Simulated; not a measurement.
# Ca2O10RbTa3, r2SCAN: a self-consistent calculation at fixed positions

Program: an electronic-structure code (development build), plane waves with its own PAW datasets. The cell is strained, with displaced atoms. It was generated, and needn't be a real material.

## Input

Lengths are in Å, energies in eV and positions fractional. Keys for the starting density, mixing and convergence are left out.

```yaml
crystal:
  lattice:
    - [3.787291, 0.002877, 0.037765]
    - [0.002877, 3.856529, 0.004196]
    - [0.14729, 0.016363, 14.858648]
  atoms:
    - { symbol: Ca, position: [0.500874, 0.504319, 0.145474] }
    - { symbol: Ca, position: [0.501774, 0.503959, 0.853856] }
    - { symbol: O, position: [0.999261, 0.000409, 0.404171] }
    - { symbol: O, position: [0.004523, 0.995784, 0.595614] }
    - { symbol: O, position: [0.99452, 0.501481, 0.263042] }
    - { symbol: O, position: [0.494896, 0.00588, 0.263462] }
    - { symbol: O, position: [0.001938, 0.501725, 0.733863] }
    - { symbol: O, position: [0.493481, 0.009667, 0.73437] }
    - { symbol: O, position: [0.99565, 0.496835, 0.000348] }
    - { symbol: O, position: [0.494529, 0.996946, 0.001793] }
    - { symbol: O, position: [0.000583, 0.003911, 0.123909] }
    - { symbol: O, position: [0.988196, 0.000612, 0.877239] }
    - { symbol: Rb, position: [0.494908, 0.497229, 0.497593] }
    - { symbol: Ta, position: [0.991585, 0.998692, 0.999924] }
    - { symbol: Ta, position: [0.006501, 0.001856, 0.28496] }
    - { symbol: Ta, position: [0.002712, 0.997617, 0.71817] }
kpoints:
  mp_grid: { grid: [5, 5, 2], shift: [0.0, 0.5, 0.0] }
magnetization:
  spin_polarized: false
scf:
  occupations: { method: fermi_dirac, width: 0.0454 }
  lower_state_search: "off"
hamiltonian:
  pseudopotentials: { kind: paw }
  xc: r2scan
basis:
  ecutwfc: 500
```

## Result

- Free energy: -42462.6411 eV per cell, -2653.9151 eV per atom (its zero depends on the PAW datasets)
- Energy extrapolated to zero smearing: -42462.6411 eV per cell
- Valence electrons: 128
- k-points at the start of the run: 26
- Spin: not polarised

Electrons near each atom are the smooth valence density's integral over a sphere (radii in Å: Ca 1.40, O 0.95, Rb 1.40, Ta 1.40). The spheres may overlap, only waves up to 11 Å⁻¹ are summed, and the values aren't ionic charges.

| Atom | Electrons |
|---|---|
| Ca 1 | 8.35 |
| Ca 2 | 8.35 |
| O 3 | 5.77 |
| O 4 | 5.71 |
| O 5 | 5.88 |
| O 6 | 5.91 |
| O 7 | 5.88 |
| O 8 | 5.92 |
| O 9 | 5.91 |
| O 10 | 5.95 |
| O 11 | 5.85 |
| O 12 | 5.87 |
| Rb 13 | 7.46 |
| Ta 14 | 12.95 |
| Ta 15 | 12.43 |
| Ta 16 | 12.37 |

Long-wave Fourier components of the smooth valence density, as its integral over the cell times exp(-iG·r), in electrons:

| h k l | d, Å | Re | Im |
|---|---|---|---|
| 0 0 1 | 14.856 | 18.7 | -0.19 |
| 0 0 2 | 7.428 | -12.8 | 0.04 |
| 0 0 3 | 4.952 | 12.3 | -0.67 |
| 0 1 0 | 3.857 | 26.4 | -0.07 |
| 1 0 0 | 3.787 | 26.1 | -0.16 |
| 0 1 1 | 3.735 | 0.61 | 0.21 |
| 0 1 -1 | 3.731 | 1.10 | 0.17 |
| 0 0 4 | 3.714 | 23.7 | 0.30 |
| 1 0 1 | 3.687 | 0.68 | 1.21 |
| 1 0 -1 | 3.652 | 0.90 | 0.98 |
| 0 1 2 | 3.426 | -3.82 | 0.38 |
| 0 1 -2 | 3.420 | -4.02 | 0.17 |
| 1 0 2 | 3.401 | -4.45 | 0.94 |
| 1 0 -2 | 3.347 | -3.27 | 0.62 |

This state isn't known to be the ground state.
